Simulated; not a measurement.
# Li3LaTl2, PBEsol: a self-consistent calculation at fixed positions

Program: an electronic-structure code (development build), plane waves with its own PAW datasets. The cell is a known structure type with other elements put in, at an estimated volume. It was generated, and needn't be a real material.

## Input

Lengths are in Å, energies in eV and positions fractional. Keys for the starting density, mixing and convergence are left out.

```yaml
crystal:
  lattice:
    - [4.633162, 0.0, 0.0]
    - [-2.316581, 4.012441, 0.0]
    - [0.0, 0.0, 7.434249]
  atoms:
    - { symbol: Li, position: [0.3333, 0.6667, 0.646] }
    - { symbol: Li, position: [0.6667, 0.3333, 0.354] }
    - { symbol: Li, position: [0.0, 0.0, 0.5] }
    - { symbol: La, position: [0.0, 0.0, 0.0] }
    - { symbol: Tl, position: [0.3333, 0.6667, 0.25575] }
    - { symbol: Tl, position: [0.6667, 0.3333, 0.74425] }
kpoints:
  mp_grid: { grid: [5, 5, 3], shift: [0.0, 0.0, 0.5] }
magnetization:
  spin_polarized: false
scf:
  occupations: { method: cold, width: 0.0351 }
  lower_state_search: "off"
hamiltonian:
  pseudopotentials: { kind: paw }
  xc: pbesol
basis:
  ecutwfc: 420
```

## Result

- Free energy: -29363.2006 eV per cell, -4893.8668 eV per atom (its zero depends on the PAW datasets)
- Energy extrapolated to zero smearing: -29363.2004 eV per cell
- Valence electrons: 46
- k-points at the start of the run: 24
- Spin: not polarised

Electrons near each atom are the smooth valence density's integral over a sphere (radii in Å: Li 1.40, La 1.40, Tl 1.40). The spheres may overlap, only waves up to 11 Å⁻¹ are summed, and the values aren't ionic charges.

| Atom | Electrons |
|---|---|
| Li 1 | 2.73 |
| Li 2 | 2.73 |
| Li 3 | 2.58 |
| La 4 | 8.17 |
| Tl 5 | 11.40 |
| Tl 6 | 11.40 |

Long-wave Fourier components of the smooth valence density, as its integral over the cell times exp(-iG·r), in electrons:

| h k l | d, Å | Re | Im |
|---|---|---|---|
| 0 0 1 | 7.434 | 2.28 | 0.00 |
| 0 1 0 | 4.012 | -3.03 | 0.00 |
| 1 0 0 | 4.012 | -3.03 | 0.00 |
| 1 -1 0 | 4.012 | -3.04 | 0.00 |
| 0 0 2 | 3.717 | -10.5 | 0.00 |
| 0 1 1 | 3.531 | 15.7 | 0.00 |
| 0 1 -1 | 3.531 | -6.67 | 0.00 |
| 1 0 1 | 3.531 | -6.67 | 0.00 |
| 1 0 -1 | 3.531 | 15.7 | 0.00 |
| 1 -1 1 | 3.531 | 15.7 | 0.00 |
| 1 -1 -1 | 3.531 | -6.66 | 0.00 |
| 0 1 2 | 2.727 | 13.8 | 0.00 |
| 0 1 -2 | 2.727 | 9.43 | 0.00 |
| 1 0 2 | 2.727 | 9.43 | 0.00 |

This state isn't known to be the ground state.
